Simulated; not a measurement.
# V4O4H4F4, PBE +U: a self-consistent calculation at fixed positions

Program: an electronic-structure code (development build), plane waves with its own PAW datasets. The cell is a known structure type with other elements put in, at an estimated volume. It was generated, and needn't be a real material.

## Input

Lengths are in Å, energies in eV and positions fractional. Keys for the starting density, mixing and convergence are left out.

```yaml
crystal:
  lattice:
    - [9.82749135, 0.0, 0.0]
    - [0.0, 2.98058204, 0.0]
    - [0.0, 0.0, 4.53640694]
  symmetry: { detect: false, time_reversal: true }
  atoms:
    - { symbol: V, position: [0.1322, 0.75, 0.5109], spin: 2.0 }
    - { symbol: V, position: [0.3678, 0.25, 0.0109], spin: 2.0 }
    - { symbol: V, position: [0.6322, 0.75, 0.9891], spin: 2.0 }
    - { symbol: V, position: [0.8678, 0.25, 0.4891], spin: 2.0 }
    - { symbol: O, position: [0.4517, 0.75, 0.7816] }
    - { symbol: O, position: [0.0483, 0.25, 0.2816] }
    - { symbol: O, position: [0.9517, 0.75, 0.7184] }
    - { symbol: O, position: [0.5483, 0.25, 0.2184] }
    - { symbol: H, position: [0.9247, 0.75, 0.916] }
    - { symbol: H, position: [0.5753, 0.25, 0.416] }
    - { symbol: H, position: [0.4247, 0.75, 0.584] }
    - { symbol: H, position: [0.0753, 0.25, 0.084] }
    - { symbol: F, position: [0.2047, 0.25, 0.7473] }
    - { symbol: F, position: [0.2953, 0.75, 0.2473] }
    - { symbol: F, position: [0.7047, 0.25, 0.7527] }
    - { symbol: F, position: [0.7953, 0.75, 0.2527] }
kpoints:
  mp_grid: { grid: [2, 6, 4], shift: [0.0, 0.0, 0.0] }
magnetization:
  spin_polarized: true
scf:
  occupations: { method: gaussian, width: 0.0966 }
  lower_state_search: standard
hamiltonian:
  pseudopotentials: { kind: paw }
  xc: pbe
  hubbard:
    projectors: all-electron-ortho-atomic
    sites: [{ species: V, l: d, u_eff: 1.39 }]
basis:
  ecutwfc: 420
```

## Result

- Free energy: -17217.9374 eV per cell, -1076.1211 eV per atom (its zero depends on the PAW datasets)
- Energy extrapolated to zero smearing: -17217.9374 eV per cell
- Valence electrons: 108
- k-points at the start of the run: 28
- Spin: collinear
- Total spin moment of the cell: about 0.0 μB

Electrons near each atom are the smooth valence density's integral over a sphere (radii in Å: V 1.40, O 0.95, H 0.66, F 0.96). The spheres may overlap, only waves up to 11 Å⁻¹ are summed, and the values aren't ionic charges. The spin moments are the program's own, from other spheres that don't overlap.

| Atom | Electrons | Spin moment, μB |
|---|---|---|
| V 1 | 13.06 | -2.06 |
| V 2 | 13.06 | 2.06 |
| V 3 | 13.06 | -2.06 |
| V 4 | 13.06 | 2.06 |
| O 5 | 6.02 | 0.00 |
| O 6 | 6.02 | 0.00 |
| O 7 | 6.02 | 0.00 |
| O 8 | 6.02 | 0.00 |
| H 9 | 1.15 | 0.00 |
| H 10 | 1.15 | 0.00 |
| H 11 | 1.15 | 0.00 |
| H 12 | 1.15 | 0.00 |
| F 13 | 6.83 | -0.02 |
| F 14 | 6.83 | 0.02 |
| F 15 | 6.83 | -0.02 |
| F 16 | 6.83 | 0.02 |

Long-wave Fourier components of the smooth valence density, as its integral over the cell times exp(-iG·r), in electrons:

| h k l | d, Å | Re | Im |
|---|---|---|---|
| 2 0 0 | 4.914 | -5.70 | 0.00 |
| 1 0 1 | 4.119 | -29.1 | 0.00 |
| 1 0 -1 | 4.119 | -29.1 | 0.00 |
| 2 0 1 | 3.333 | 3.08 | 0.00 |
| 2 0 -1 | 3.333 | -3.08 | 0.00 |
| 3 0 1 | 2.656 | 23.1 | 0.00 |
| 3 0 -1 | 2.656 | 23.1 | 0.00 |
| 2 1 0 | 2.548 | 8.57 | 0.00 |
| 2 -1 0 | 2.548 | -8.57 | 0.00 |
| 0 1 1 | 2.491 | 1.16 | 0.00 |
| 0 1 -1 | 2.491 | -1.16 | 0.00 |
| 4 0 0 | 2.457 | -15.6 | 0.00 |
| 1 1 1 | 2.415 | -20.4 | 0.00 |
| 1 1 -1 | 2.415 | -20.4 | 0.00 |

This state isn't known to be the ground state.
